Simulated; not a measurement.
# CdV3N, r2SCAN +U with spin-orbit coupling: a self-consistent calculation at fixed positions

Program: an electronic-structure code (development build), plane waves with its own PAW datasets. The cell is a known structure type with other elements put in, at an estimated volume. It was generated, and needn't be a real material.

## Input

Lengths are in Å, energies in eV and positions fractional. Keys for the starting density, mixing and convergence are left out.

```yaml
crystal:
  lattice:
    - [3.957155, 0.0, 0.0]
    - [0.0, 3.957155, 0.0]
    - [0.0, 0.0, 3.957155]
  atoms:
    - { symbol: Cd, position: [0.0, 0.0, 0.0] }
    - { symbol: V, position: [0.0, 0.5, 0.5], spin: 2, spin_axis: [0.0, 0.0, 1.0] }
    - { symbol: V, position: [0.5, 0.0, 0.5], spin: 2, spin_axis: [0.0, 0.0, 1.0] }
    - { symbol: V, position: [0.5, 0.5, 0.0], spin: 2, spin_axis: [0.0, 0.0, 1.0] }
    - { symbol: "N", position: [0.5, 0.5, 0.5] }
kpoints:
  mp_grid: { grid: [5, 5, 5], shift: [0.0, 0.0, 0.0] }
magnetization:
  noncollinear: true
  spin_orbit: true
scf:
  occupations: { method: fermi_dirac, width: 0.0915 }
hamiltonian:
  pseudopotentials: { kind: paw_fr }
  xc: r2scan
  hubbard:
    projectors: all-electron-ortho-atomic
    sites: [{ species: V, l: d, u_eff: 2.31 }]
basis:
  ecutwfc: 500
```

## Result

- Free energy: -17389.4831 eV per cell, -3477.8966 eV per atom (its zero depends on the PAW datasets)
- Energy extrapolated to zero smearing: -17389.4546 eV per cell
- Valence electrons: 64
- k-points at the start of the run: 125 (the crystal's symmetry wasn't imposed)
- Spin: spinor wavefunctions
- Total spin moment of the cell: about (0.0, 0.0, 2.0) μB

Electrons near each atom are the smooth valence density's integral over a sphere (radii in Å: Cd 1.40, V 1.40, N 1.02). The spheres may overlap, only waves up to 11 Å⁻¹ are summed, and the values aren't ionic charges. The spin moments are the program's own, under a smooth weight round each atom that overlaps its neighbours', so an atom can show some of a neighbour's spin and they needn't add up to the total.

| Atom | Electrons | Spin moment (x, y, z), μB |
|---|---|---|
| Cd 1 | 19.26 | 0.00, 0.00, 0.00 |
| V 2 | 12.69 | 0.00, 0.00, 1.87 |
| V 3 | 12.69 | 0.00, 0.00, 1.87 |
| V 4 | 12.72 | 0.00, 0.00, -1.95 |
| N 5 | 5.32 | 0.00, 0.00, 0.13 |

Eigenvalues of the Hubbard occupation matrices (spin and orbital together):

- V 2 3d: 0.09 0.11 0.14 0.20 0.26 0.38 0.43 0.55 0.88 0.91
- V 3 3d: 0.09 0.11 0.14 0.20 0.26 0.38 0.43 0.55 0.88 0.91
- V 4 3d: 0.10 0.11 0.12 0.15 0.27 0.36 0.53 0.58 0.86 0.92

Long-wave Fourier components of the smooth valence density, as its integral over the cell times exp(-iG·r), in electrons:

| h k l | d, Å | Re | Im |
|---|---|---|---|
| 0 0 1 | 3.957 | 1.89 | 0.00 |
| 0 1 0 | 3.957 | 1.82 | 0.00 |
| 1 0 0 | 3.957 | 1.82 | 0.00 |
| 0 1 1 | 2.798 | 8.07 | 0.00 |
| 0 1 -1 | 2.798 | 8.07 | 0.00 |
| 1 0 1 | 2.798 | 8.07 | 0.00 |
| 1 0 -1 | 2.798 | 8.07 | 0.00 |
| 1 1 0 | 2.798 | 8.13 | 0.00 |
| 1 -1 0 | 2.798 | 8.05 | 0.00 |
| 1 1 1 | 2.285 | 27.8 | 0.00 |
| 1 1 -1 | 2.285 | 27.8 | 0.00 |
| 1 -1 1 | 2.285 | 27.9 | 0.00 |
| 1 -1 -1 | 2.285 | 27.9 | 0.00 |
| 0 0 2 | 1.979 | 28.1 | 0.00 |

This state isn't known to be the ground state.
